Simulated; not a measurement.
# Ba, PBE: a self-consistent calculation at fixed positions

Program: an electronic-structure code (development build), plane waves with its own PAW datasets. The cell is a known structure type with other elements put in, then strained and with its atoms displaced. It was generated, and needn't be a real material.

## Input

Lengths are in Å, energies in eV and positions fractional. Keys for the starting density, mixing and convergence are left out.

```yaml
crystal:
  lattice:
    - [-2.095163, 2.194028, 1.793589]
    - [2.104394, -2.242935, 1.864062]
    - [2.287667, 2.435439, -1.852873]
  atoms:
    - { symbol: Ba, position: [0.977394, 0.018805, 0.023456] }
kpoints:
  mp_grid: { grid: [6, 6, 5], shift: [0.0, 0.0, 0.0] }
magnetization:
  spin_polarized: false
scf:
  occupations: { method: fermi_dirac }
  lower_state_search: "off"
hamiltonian:
  pseudopotentials: { kind: paw }
  xc: pbe
basis:
  ecutwfc: 420
```

## Result

- Free energy: -5948.9351 eV per cell, -5948.9351 eV per atom (its zero depends on the PAW datasets)
- Energy extrapolated to zero smearing: -5948.9101 eV per cell
- Valence electrons: 10
- k-points at the start of the run: 92
- Spin: not polarised

Electrons near each atom are the smooth valence density's integral over a sphere (radii in Å: Ba 1.40). The spheres may overlap, only waves up to 11 Å⁻¹ are summed, and the values aren't ionic charges.

| Atom | Electrons |
|---|---|
| Ba 1 | 7.50 |

Long-wave Fourier components of the smooth valence density, as its integral over the cell times exp(-iG·r), in electrons:

| h k l | d, Å | Re | Im |
|---|---|---|---|
| 0 0 1 | 3.322 | 3.93 | -0.58 |
| 1 -1 0 | 3.050 | 3.32 | 0.88 |
| 0 1 -1 | 2.904 | 3.15 | 0.09 |
| 1 0 0 | 2.830 | 2.96 | 0.42 |
| 0 1 0 | 2.816 | 2.94 | -0.35 |
| 1 0 -1 | 2.798 | 2.81 | 0.84 |
| 1 -1 1 | 2.308 | 1.80 | 0.20 |
| 1 -1 -1 | 2.190 | 1.39 | 0.60 |
| 0 1 -2 | 1.849 | 0.55 | 0.10 |
| 1 1 -1 | 1.828 | 0.51 | 0.09 |
| 1 0 1 | 1.816 | 0.47 | 0.00 |
| 1 0 -2 | 1.791 | 0.36 | 0.17 |
| 0 1 1 | 1.782 | 0.37 | -0.10 |
| 1 -2 1 | 1.756 | 0.29 | 0.07 |

This state isn't known to be the ground state.
